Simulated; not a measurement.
# AgBe, PBE: a self-consistent calculation at fixed positions

Program: an electronic-structure code (development build), plane waves with its own PAW datasets. The cell is a known structure type with other elements put in, at an estimated volume. It was generated, and needn't be a real material.

## Input

Lengths are in Å, energies in eV and positions fractional. Keys for the starting density, mixing and convergence are left out.

```yaml
crystal:
  lattice:
    - [3.067571, 0.0, 0.0]
    - [0.0, 3.067571, 0.0]
    - [0.0, 0.0, 3.067571]
  atoms:
    - { symbol: Ag, position: [0.0, 0.0, 0.0] }
    - { symbol: Be, position: [0.5, 0.5, 0.5] }
kpoints:
  mp_grid: { grid: [6, 6, 6], shift: [0.0, 0.0, 0.0] }
magnetization:
  spin_polarized: false
scf:
  occupations: { method: fermi_dirac, width: 0.0205 }
  lower_state_search: "off"
hamiltonian:
  pseudopotentials: { kind: paw }
  xc: pbe
basis:
  ecutwfc: 420
```

## Result

- Free energy: -7682.8217 eV per cell, -3841.4108 eV per atom (its zero depends on the PAW datasets)
- Energy extrapolated to zero smearing: -7682.8213 eV per cell
- Valence electrons: 21
- k-points at the start of the run: 20
- Spin: not polarised

Electrons near each atom are the smooth valence density's integral over a sphere (radii in Å: Ag 1.40, Be 1.31). The spheres may overlap, only waves up to 11 Å⁻¹ are summed, and the values aren't ionic charges.

| Atom | Electrons |
|---|---|
| Ag 1 | 18.12 |
| Be 2 | 1.57 |

Long-wave Fourier components of the smooth valence density, as its integral over the cell times exp(-iG·r), in electrons:

| h k l | d, Å | Re | Im |
|---|---|---|---|
| 0 0 1 | 3.068 | 12.3 | 0.00 |
| 0 1 0 | 3.068 | 12.3 | 0.00 |
| 1 0 0 | 3.068 | 12.3 | 0.00 |
| 0 1 1 | 2.169 | 9.27 | 0.00 |
| 0 1 -1 | 2.169 | 9.27 | 0.00 |
| 1 0 1 | 2.169 | 9.27 | 0.00 |
| 1 0 -1 | 2.169 | 9.27 | 0.00 |
| 1 1 0 | 2.169 | 9.27 | 0.00 |
| 1 -1 0 | 2.169 | 9.27 | 0.00 |
| 1 1 1 | 1.771 | 6.98 | 0.00 |
| 1 1 -1 | 1.771 | 6.98 | 0.00 |
| 1 -1 1 | 1.771 | 6.98 | 0.00 |
| 1 -1 -1 | 1.771 | 6.98 | 0.00 |
| 0 0 2 | 1.534 | 5.25 | 0.00 |

This state isn't known to be the ground state.
